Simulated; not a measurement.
# Bi6F12, PBE: a self-consistent calculation at fixed positions

Program: an electronic-structure code (development build), plane waves with its own PAW datasets. The cell is a slab in vacuum. It was generated, and needn't be a real material.

## Input

Lengths are in Å, energies in eV and positions fractional. Keys for the starting density, mixing and convergence are left out.

```yaml
crystal:
  lattice:
    - [5.604944, 0.0, 0.0]
    - [0.075736, 5.608171, 0.0]
    - [0.0, 0.0, 27.67055728]
  atoms:
    - { symbol: Bi, position: [0.997616, 0.998896, 0.33603252] }
    - { symbol: Bi, position: [0.021944, 0.00385, 0.46951815] }
    - { symbol: Bi, position: [0.019755, 0.97415, 0.59814875] }
    - { symbol: Bi, position: [0.508519, 0.508006, 0.40164219] }
    - { symbol: Bi, position: [0.536859, 0.493843, 0.53372859] }
    - { symbol: Bi, position: [0.546847, 0.487183, 0.66390719] }
    - { symbol: F, position: [0.312768, 0.304599, 0.33504225] }
    - { symbol: F, position: [0.310287, 0.285416, 0.46929728] }
    - { symbol: F, position: [0.331129, 0.293796, 0.60045436] }
    - { symbol: F, position: [0.211673, 0.788539, 0.40188074] }
    - { symbol: F, position: [0.235652, 0.79626, 0.53375808] }
    - { symbol: F, position: [0.244196, 0.780089, 0.66495776] }
    - { symbol: F, position: [0.705472, 0.696038, 0.33510975] }
    - { symbol: F, position: [0.727676, 0.680465, 0.46683766] }
    - { symbol: F, position: [0.719355, 0.681416, 0.59170968] }
    - { symbol: F, position: [0.819598, 0.201032, 0.40262525] }
    - { symbol: F, position: [0.836816, 0.196929, 0.53225727] }
    - { symbol: F, position: [0.839745, 0.180849, 0.66225892] }
kpoints:
  mp_grid: { grid: [3, 3, 1], shift: [0.0, 0.0, 0.0] }
magnetization:
  spin_polarized: false
scf:
  occupations: { method: fermi_dirac }
hamiltonian:
  pseudopotentials: { kind: paw }
  xc: pbe
basis:
  ecutwfc: 420
```

## Result

- Free energy: -84075.5877 eV per cell, -4670.8660 eV per atom (its zero depends on the PAW datasets)
- Energy extrapolated to zero smearing: -84075.4243 eV per cell
- Valence electrons: 174
- k-points at the start of the run: 5
- Spin: not polarised

Electrons near each atom are the smooth valence density's integral over a sphere (radii in Å: Bi 1.40, F 0.96). The spheres may overlap, only waves up to 11 Å⁻¹ are summed, and the values aren't ionic charges.

| Atom | Electrons |
|---|---|
| Bi 1 | 12.54 |
| Bi 2 | 12.61 |
| Bi 3 | 12.51 |
| Bi 4 | 12.49 |
| Bi 5 | 12.64 |
| Bi 6 | 12.57 |
| F 7 | 6.62 |
| F 8 | 6.68 |
| F 9 | 6.64 |
| F 10 | 6.67 |
| F 11 | 6.68 |
| F 12 | 6.63 |
| F 13 | 6.63 |
| F 14 | 6.67 |
| F 15 | 6.69 |
| F 16 | 6.66 |
| F 17 | 6.69 |
| F 18 | 6.65 |

Long-wave Fourier components of the smooth valence density, as its integral over the cell times exp(-iG·r), in electrons:

| h k l | d, Å | Re | Im |
|---|---|---|---|
| 0 0 1 | 27.671 | -133 | 0.19 |
| 0 0 2 | 13.835 | 44.2 | -0.70 |
| 0 0 3 | 9.223 | 24.5 | 1.35 |
| 0 0 4 | 6.918 | -33.4 | -1.64 |
| 0 1 0 | 5.608 | -1.64 | 0.73 |
| 1 0 0 | 5.604 | 0.58 | 2.78 |
| 0 0 5 | 5.534 | 1.53 | 1.33 |
| 0 1 1 | 5.496 | 1.37 | -7.61 |
| 0 1 -1 | 5.496 | 1.04 | 6.43 |
| 1 0 1 | 5.493 | -1.99 | -9.25 |
| 1 0 -1 | 5.493 | 0.49 | 5.68 |
| 0 1 2 | 5.197 | -0.18 | 4.89 |
| 0 1 -2 | 5.197 | -0.24 | -4.52 |
| 1 0 2 | 5.194 | 2.63 | 5.33 |

This state isn't known to be the ground state.
